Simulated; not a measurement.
# HfRhSb, PBE: a self-consistent calculation at fixed positions

Program: an electronic-structure code (development build), plane waves with its own PAW datasets. The cell is a known structure type with other elements put in, then strained and with its atoms displaced. It was generated, and needn't be a real material.

## Input

Lengths are in Å, energies in eV and positions fractional. Keys for the starting density, mixing and convergence are left out.

```yaml
crystal:
  lattice:
    - [0.162002, 3.28586, 3.069093]
    - [3.091232, 0.169283, 3.061812]
    - [3.159431, 3.346778, 0.101084]
  atoms:
    - { symbol: Hf, position: [0.005807, 0.006872, 0.003145] }
    - { symbol: Rh, position: [0.503234, 0.50149, 0.519015] }
    - { symbol: Sb, position: [0.248361, 0.253222, 0.243303] }
kpoints:
  mp_grid: { grid: [5, 5, 5], shift: [0.0, 0.0, 0.5] }
magnetization:
  spin_polarized: false
scf:
  occupations: { method: fermi_dirac }
  lower_state_search: "off"
hamiltonian:
  pseudopotentials: { kind: paw }
  xc: pbe
basis:
  ecutwfc: 420
```

## Result

- Free energy: -28608.8135 eV per cell, -9536.2712 eV per atom (its zero depends on the PAW datasets)
- Energy extrapolated to zero smearing: -28608.7809 eV per cell
- Valence electrons: 58
- k-points at the start of the run: 63
- Spin: not polarised

Electrons near each atom are the smooth valence density's integral over a sphere (radii in Å: Hf 1.40, Rh 1.40, Sb 1.40). The spheres may overlap, only waves up to 11 Å⁻¹ are summed, and the values aren't ionic charges.

| Atom | Electrons |
|---|---|
| Hf 1 | 24.13 |
| Rh 2 | 16.42 |
| Sb 3 | 13.73 |

Long-wave Fourier components of the smooth valence density, as the integral over the cell of the density times exp(-iG·r), in electrons:

| h k l | d, Å | Re | Im |
|---|---|---|---|
| 1 1 1 | 3.734 | 6.81 | 10.3 |
| 0 0 1 | 3.574 | 7.51 | -9.01 |
| 1 0 0 | 3.486 | 7.04 | -10.4 |
| 0 1 0 | 3.481 | 6.72 | -10.6 |
| 1 0 1 | 3.224 | 20.0 | -3.11 |
| 0 1 1 | 3.037 | 19.2 | -2.69 |
| 1 1 0 | 3.013 | 19.2 | -1.59 |
| 1 1 2 | 2.295 | 28.6 | -3.34 |
| 2 1 1 | 2.238 | 27.9 | -2.93 |
| 1 2 1 | 2.171 | 27.0 | -3.03 |
| 0 1 -1 | 2.166 | 27.1 | 0.10 |
| 1 -1 0 | 2.135 | 26.7 | 0.20 |
| 1 0 -1 | 2.108 | 26.3 | 0.29 |
| 2 1 2 | 1.987 | 6.12 | -5.71 |

This state isn't known to be the ground state.
